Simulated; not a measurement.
# Zn8Sb8, r2SCAN: a self-consistent calculation at fixed positions

Program: an electronic-structure code (development build), plane waves with its own PAW datasets. The cell is a slab in vacuum. It was generated, and needn't be a real material.

## Input

Lengths are in Å, energies in eV and positions fractional. Keys for the starting density, mixing and convergence are left out.

```yaml
crystal:
  lattice:
    - [8.065477, 0.0, 0.0]
    - [0.072037, 6.132015, 0.0]
    - [0.0, 0.0, 19.474075]
  atoms:
    - { symbol: Zn, position: [0.854205, 0.46916, 0.149029] }
    - { symbol: Zn, position: [0.369378, 0.063861, 0.047782] }
    - { symbol: Zn, position: [0.157125, 0.922691, 0.224527] }
    - { symbol: Zn, position: [0.601539, 0.45928, 0.345689] }
    - { symbol: Zn, position: [0.147485, 0.505085, 0.034542] }
    - { symbol: Zn, position: [0.635051, 0.927666, 0.142221] }
    - { symbol: Zn, position: [0.879947, 0.076012, 0.320245] }
    - { symbol: Zn, position: [0.355163, 0.410962, 0.244702] }
    - { symbol: Sb, position: [0.068916, 0.140379, 0.123343] }
    - { symbol: Sb, position: [0.594964, 0.374355, 0.052507] }
    - { symbol: Sb, position: [0.895935, 0.59809, 0.281114] }
    - { symbol: Sb, position: [0.336524, 0.898039, 0.324776] }
    - { symbol: Sb, position: [0.859973, 0.839212, 0.056929] }
    - { symbol: Sb, position: [0.361323, 0.625899, 0.125177] }
    - { symbol: Sb, position: [0.145216, 0.372732, 0.332388] }
    - { symbol: Sb, position: [0.621347, 0.185837, 0.260742] }
kpoints:
  mp_grid: { grid: [3, 3, 1], shift: [0.0, 0.5, 0.0] }
magnetization:
  spin_polarized: false
scf:
  occupations: { method: fermi_dirac }
  lower_state_search: "off"
hamiltonian:
  pseudopotentials: { kind: paw }
  xc: r2scan
basis:
  ecutwfc: 500
```

## Result

- Free energy: -78591.5745 eV per cell, -4911.9734 eV per atom (its zero depends on the PAW datasets)
- Energy extrapolated to zero smearing: -78591.4930 eV per cell
- Valence electrons: 216
- k-points at the start of the run: 5
- Spin: not polarised

Electrons near each atom are the smooth valence density's integral over a sphere (radii in Å: Zn 1.40, Sb 1.40). The spheres may overlap, only waves up to 11 Å⁻¹ are summed, and the values aren't ionic charges.

| Atom | Electrons |
|---|---|
| Zn 1 | 11.12 |
| Zn 2 | 10.98 |
| Zn 3 | 11.32 |
| Zn 4 | 11.15 |
| Zn 5 | 10.97 |
| Zn 6 | 11.11 |
| Zn 7 | 11.11 |
| Zn 8 | 11.36 |
| Sb 9 | 13.20 |
| Sb 10 | 13.06 |
| Sb 11 | 13.15 |
| Sb 12 | 13.01 |
| Sb 13 | 13.10 |
| Sb 14 | 13.18 |
| Sb 15 | 13.21 |
| Sb 16 | 13.30 |

Long-wave Fourier components of the smooth valence density, as its integral over the cell times exp(-iG·r), in electrons:

| h k l | d, Å | Re | Im |
|---|---|---|---|
| 0 0 1 | 19.474 | 58.8 | -155 |
| 0 0 2 | 9.737 | -40.3 | -33.6 |
| 1 0 0 | 8.065 | 0.25 | -6.47 |
| 1 0 1 | 7.451 | -5.04 | -2.32 |
| 1 0 -1 | 7.451 | 2.57 | 1.02 |
| 0 0 3 | 6.491 | 41.5 | -18.1 |
| 1 0 2 | 6.211 | -1.67 | 0.73 |
| 1 0 -2 | 6.211 | -5.94 | -0.17 |
| 0 1 0 | 6.132 | -9.43 | -14.5 |
| 0 1 1 | 5.849 | -11.2 | 8.68 |
| 0 1 -1 | 5.849 | 12.3 | -1.44 |
| 0 1 2 | 5.189 | 7.49 | 1.26 |
| 0 1 -2 | 5.189 | -10.2 | 12.7 |
| 1 0 3 | 5.057 | 0.52 | -1.17 |

This state isn't known to be the ground state.
